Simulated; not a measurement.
# Pd6Ta2, PBE: a self-consistent calculation at fixed positions

Program: an electronic-structure code (development build), plane waves with its own PAW datasets. The cell matches entry 1523443 of the Crystallography Open Database, at 1.047 times its volume per atom.

## Input

Lengths are in Å, energies in eV and positions fractional. Keys for the starting density, mixing and convergence are left out.

```yaml
crystal:
  lattice:
    - [-1.97000339, 1.97000339, 4.05069254]
    - [3.94000679, -3.94000679, 8.10138509]
    - [1.97000339, 1.97000339, -4.05069254]
  atoms:
    - { symbol: Pd, position: [0.75, 0.125, 0.5], spin: 1, spin_axis: [-0.43344, 0.70555, 0.56066] }
    - { symbol: Pd, position: [0.75, 0.625, 0.5], spin: 1, spin_axis: [-0.3404, 0.89101, 0.30038] }
    - { symbol: Pd, position: [0.25, 0.375, 0.5], spin: 1, spin_axis: [-0.31629, -0.74021, 0.59333] }
    - { symbol: Pd, position: [0.25, 0.875, 0.5], spin: 1, spin_axis: [0.34833, -0.43822, 0.82863] }
    - { symbol: Ta, position: [0.0, 0.0, 0.0] }
    - { symbol: Ta, position: [0.0, 0.5, 0.0] }
    - { symbol: Pd, position: [0.5, 0.25, 0.0], spin: 1, spin_axis: [0.03363, 0.65746, -0.75274] }
    - { symbol: Pd, position: [0.5, 0.75, 0.0], spin: 1, spin_axis: [-0.42838, -0.89125, -0.14889] }
kpoints:
  mp_grid: { grid: [5, 3, 6], shift: [0.5, 0.0, 0.0] }
magnetization:
  noncollinear: true
  spin_orbit: false
scf:
  occupations: { method: gaussian, width: 0.1011 }
hamiltonian:
  pseudopotentials: { kind: paw }
  xc: pbe
basis:
  ecutwfc: 420
```

## Result

- Free energy: -61705.4889 eV per cell, -7713.1861 eV per atom (its zero depends on the PAW datasets)
- Energy extrapolated to zero smearing: -61705.4796 eV per cell
- Valence electrons: 134
- k-points at the start of the run: 90
- Spin: spinor wavefunctions, with every site's spin moment under 0.01 μB

Electrons near each atom are the smooth valence density's integral over a sphere (radii in Å: Pd 1.40, Ta 1.40). The spheres may overlap, only waves up to 11 Å⁻¹ are summed, and the values aren't ionic charges.

| Atom | Electrons |
|---|---|
| Pd 1 | 17.46 |
| Pd 2 | 17.46 |
| Pd 3 | 17.46 |
| Pd 4 | 17.46 |
| Ta 5 | 11.03 |
| Ta 6 | 11.03 |
| Pd 7 | 17.48 |
| Pd 8 | 17.48 |

Long-wave Fourier components of the smooth valence density, as its integral over the cell times exp(-iG·r), in electrons:

| h k l | d, Å | Re | Im |
|---|---|---|---|
| 1 2 -1 | 4.051 | -10.9 | 0.00 |
| 0 2 0 | 3.543 | -10.7 | 0.00 |
| 1 0 -1 | 3.543 | -10.7 | 0.00 |
| 1 0 0 | 3.543 | -10.7 | 0.00 |
| 0 2 -1 | 3.543 | -10.7 | 0.00 |
| 0 0 1 | 2.786 | -10.0 | 0.00 |
| 1 -2 0 | 2.786 | -10.1 | 0.00 |
| 1 2 0 | 2.296 | 62.1 | 0.00 |
| 0 4 -1 | 2.296 | 62.1 | 0.00 |
| 2 0 -1 | 2.296 | 62.1 | 0.00 |
| 1 2 -2 | 2.296 | 62.1 | 0.00 |
| 1 4 -1 | 2.228 | -8.79 | 0.00 |
| 2 2 -1 | 2.228 | -8.80 | 0.00 |
| 1 4 -2 | 2.228 | -8.80 | 0.00 |

This state isn't known to be the ground state.
